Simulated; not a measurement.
# Zr2In2Au4, a composed functional: a self-consistent calculation at fixed positions

Program: an electronic-structure code (development build), plane waves with its own PAW datasets. The cell is strained, with displaced atoms. It was generated, and needn't be a real material.

## Input

Lengths are in Å, energies in eV and positions fractional. Keys for the starting density, mixing and convergence are left out.

```yaml
crystal:
  lattice:
    - [-3.338187, 0.014206, 3.359612]
    - [3.412782, 0.025897, 3.434207]
    - [0.011692, 6.858102, 0.040103]
  atoms:
    - { symbol: Zr, position: [0.039559, 0.082848, 0.513089] }
    - { symbol: Zr, position: [0.518424, 0.63054, 0.004496] }
    - { symbol: In, position: [0.00731, 0.999598, 0.012076] }
    - { symbol: In, position: [0.461537, 0.508073, 0.468859] }
    - { symbol: Au, position: [0.009636, 0.44352, 0.221578] }
    - { symbol: Au, position: [0.504157, 0.997857, 0.724042] }
    - { symbol: Au, position: [0.985023, 0.487915, 0.770159] }
    - { symbol: Au, position: [0.5062, 0.04432, 0.257077] }
kpoints:
  mp_grid: { grid: [4, 4, 3], shift: [0.0, 0.5, 0.0] }
magnetization:
  spin_polarized: false
scf:
  occupations: { method: fermi_dirac }
  lower_state_search: "off"
hamiltonian:
  pseudopotentials: { kind: paw }
  xc: { exchange: { slater: 0.45, rpw86: 0.55 }, correlation: pbe }
basis:
  ecutwfc: 420
```

## Result

- Free energy: -71442.6187 eV per cell, -8930.3273 eV per atom (its zero depends on the PAW datasets)
- Energy extrapolated to zero smearing: -71442.5530 eV per cell
- Valence electrons: 126
- k-points at the start of the run: 24
- Spin: not polarised

Electrons near each atom are the smooth valence density's integral over a sphere (radii in Å: Zr 1.40, In 1.40, Au 1.40). The spheres may overlap, only waves up to 11 Å⁻¹ are summed, and the values aren't ionic charges.

| Atom | Electrons |
|---|---|
| Zr 1 | 10.12 |
| Zr 2 | 10.11 |
| In 3 | 11.65 |
| In 4 | 11.58 |
| Au 5 | 18.04 |
| Au 6 | 17.98 |
| Au 7 | 17.92 |
| Au 8 | 18.02 |

Long-wave Fourier components of the smooth valence density, as its integral over the cell times exp(-iG·r), in electrons:

| h k l | d, Å | Re | Im |
|---|---|---|---|
| 0 0 1 | 6.858 | 1.89 | -2.60 |
| 0 1 0 | 4.841 | 2.09 | -8.05 |
| 1 0 0 | 4.736 | -0.02 | -2.51 |
| 0 1 1 | 3.975 | -7.91 | 9.46 |
| 0 1 -1 | 3.935 | 6.69 | 6.97 |
| 1 0 1 | 3.908 | 7.91 | 6.57 |
| 1 0 -1 | 3.886 | 12.4 | 2.33 |
| 0 0 2 | 3.429 | -20.5 | -3.89 |
| 1 1 0 | 3.396 | -25.1 | -10.7 |
| 1 -1 0 | 3.375 | -22.2 | 10.6 |
| 1 1 1 | 3.058 | 1.12 | -6.14 |
| 1 -1 -1 | 3.032 | -3.77 | 3.51 |
| 1 1 -1 | 3.029 | -4.12 | -0.79 |
| 1 -1 1 | 3.024 | 0.29 | -2.34 |

This state isn't known to be the ground state.
